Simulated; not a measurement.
# DyS, LDA +U: a self-consistent calculation at fixed positions

Program: an electronic-structure code (development build), plane waves with its own PAW datasets. The cell is a known structure type with other elements put in, at an estimated volume. It was generated, and needn't be a real material.

## Input

Lengths are in Å, energies in eV and positions fractional. Keys for the starting density, mixing and convergence are left out.

```yaml
crystal:
  lattice:
    - [0.0, 2.87620616, 2.87620616]
    - [2.87620616, 0.0, 2.87620616]
    - [2.87620616, 2.87620616, 0.0]
  atoms:
    - { symbol: Dy, position: [0.0, 0.0, 0.0], spin: 4.0 }
    - { symbol: S, position: [0.5, 0.5, 0.5] }
kpoints:
  mp_grid: { grid: [5, 5, 5], shift: [0.0, 0.0, 0.0] }
magnetization:
  spin_polarized: true
scf:
  occupations: { method: fermi_dirac }
hamiltonian:
  pseudopotentials: { kind: paw }
  xc: lda
  hubbard:
    projectors: all-electron-ortho-atomic
    sites: [{ species: Dy, l: f, u_eff: 6.37 }]
basis:
  ecutwfc: 420
```

## Result

- Free energy: -11263.2258 eV per cell, -5631.6129 eV per atom (its zero depends on the PAW datasets)
- Energy extrapolated to zero smearing: -11263.2089 eV per cell
- Valence electrons: 26
- k-points at the start of the run: 63 (the crystal's symmetry wasn't imposed)
- Spin: collinear
- Total spin moment of the cell: about 4.1 μB

Electrons near each atom are the smooth valence density's integral over a sphere (radii in Å: Dy 1.40, S 1.32). The spheres may overlap, only waves up to 11 Å⁻¹ are summed, and the values aren't ionic charges. The spin moments are the program's own, from other spheres that don't overlap.

| Atom | Electrons | Spin moment, μB |
|---|---|---|
| Dy 1 | 17.94 | 4.13 |
| S 2 | 5.37 | -0.03 |

Eigenvalues of the Hubbard occupation matrices (spin up; spin down):

- Dy 1 4f: 1.00 1.00 1.00 1.00 1.00 1.00 1.00; 0.00 0.00 0.00 0.00 0.86 0.98 0.98

Long-wave Fourier components of the smooth valence density, as its integral over the cell times exp(-iG·r), in electrons:

| h k l | d, Å | Re | Im |
|---|---|---|---|
| 0 0 1 | 3.321 | 10.5 | 0.00 |
| 0 1 0 | 3.321 | 10.5 | 0.00 |
| 1 0 0 | 3.321 | 10.5 | 0.00 |
| 1 1 1 | 3.321 | 10.5 | 0.00 |
| 0 1 1 | 2.876 | 14.9 | 0.00 |
| 1 0 1 | 2.876 | 14.9 | 0.00 |
| 1 1 0 | 2.876 | 14.9 | 0.00 |
| 1 2 1 | 2.034 | 9.80 | 0.00 |
| 2 1 1 | 2.034 | 9.79 | 0.00 |
| 0 1 -1 | 2.034 | 9.79 | 0.00 |
| 1 0 -1 | 2.034 | 9.80 | 0.00 |
| 1 1 2 | 2.034 | 9.79 | 0.00 |
| 1 -1 0 | 2.034 | 9.80 | 0.00 |
| 0 1 2 | 1.734 | 6.93 | 0.00 |

This state isn't known to be the ground state. An open f shell has many self-consistent states, and a run often ends in a higher one.
